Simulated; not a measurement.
# O10La3Re2, PBE: a self-consistent calculation at fixed positions

Program: an electronic-structure code (development build), plane waves with its own PAW datasets. The cell matches entry 1530887 of the Crystallography Open Database, at 1.046 times its volume per atom.

## Input

Lengths are in Å, energies in eV and positions fractional. Keys for the starting density, mixing and convergence are left out.

```yaml
crystal:
  lattice:
    - [4.01033, 3.992565, 0.0]
    - [4.01033, -3.992565, 0.0]
    - [3.102649, 0.0, -6.522408]
  atoms:
    - { symbol: O, position: [0.6754, 0.6754, 0.5267] }
    - { symbol: O, position: [0.3246, 0.3246, 0.4733] }
    - { symbol: O, position: [0.9037, 0.9037, 0.7189] }
    - { symbol: O, position: [0.0963, 0.0963, 0.2811] }
    - { symbol: La, position: [0.25651, 0.74349, 0.5] }
    - { symbol: La, position: [0.74349, 0.25651, 0.5] }
    - { symbol: O, position: [0.4013, 0.8717, 0.7878] }
    - { symbol: O, position: [0.1283, 0.5987, 0.2122] }
    - { symbol: O, position: [0.5987, 0.1283, 0.2122] }
    - { symbol: O, position: [0.8717, 0.4013, 0.7878] }
    - { symbol: La, position: [0.0, 0.0, 0.0] }
    - { symbol: Re, position: [0.63546, 0.63546, 0.82572] }
    - { symbol: Re, position: [0.36454, 0.36454, 0.17428] }
    - { symbol: O, position: [0.6455, 0.6455, 0.0978] }
    - { symbol: O, position: [0.3545, 0.3545, 0.9022] }
kpoints:
  mp_grid: { grid: [4, 4, 3], shift: [0.0, 0.0, 0.0] }
magnetization:
  spin_polarized: false
scf:
  occupations: { method: tetrahedron }
  lower_state_search: "off"
hamiltonian:
  pseudopotentials: { kind: paw }
  xc: pbe
total_charge: -2
basis:
  ecutwfc: 420
```

## Result

- Free energy: -46151.0238 eV per cell, -3076.7349 eV per atom (its zero depends on the PAW datasets)
- Valence electrons: 125
- k-points at the start of the run: 17
- Spin: not polarised

Electrons near each atom are the smooth valence density's integral over a sphere (radii in Å: O 0.95, La 1.40, Re 1.40). The spheres may overlap, only waves up to 11 Å⁻¹ are summed, and the values aren't ionic charges.

| Atom | Electrons |
|---|---|
| O 1 | 5.72 |
| O 2 | 5.72 |
| O 3 | 5.79 |
| O 4 | 5.79 |
| La 5 | 8.24 |
| La 6 | 8.24 |
| O 7 | 5.75 |
| O 8 | 5.75 |
| O 9 | 5.75 |
| O 10 | 5.75 |
| La 11 | 8.21 |
| Re 12 | 14.69 |
| Re 13 | 14.69 |
| O 14 | 5.73 |
| O 15 | 5.73 |

Long-wave Fourier components of the smooth valence density, as its integral over the cell times exp(-iG·r), in electrons:

| h k l | d, Å | Re | Im |
|---|---|---|---|
| 0 0 1 | 6.522 | 4.47 | 0.00 |
| 0 1 0 | 5.365 | -12.9 | 0.00 |
| 1 0 0 | 5.365 | -12.9 | 0.00 |
| 0 1 1 | 4.996 | -21.6 | 0.00 |
| 1 0 1 | 4.996 | -21.6 | 0.00 |
| 1 -1 0 | 3.993 | 25.4 | 0.00 |
| 1 1 1 | 3.972 | 19.6 | 0.00 |
| 1 1 0 | 3.622 | 5.72 | 0.00 |
| 0 1 -1 | 3.617 | 14.1 | 0.00 |
| 1 0 -1 | 3.617 | 14.1 | 0.00 |
| 1 -1 1 | 3.405 | 14.8 | 0.00 |
| 1 -1 -1 | 3.405 | 14.8 | 0.00 |
| 0 1 2 | 3.290 | -0.86 | 0.00 |
| 1 0 2 | 3.290 | -0.86 | 0.00 |

This state isn't known to be the ground state.
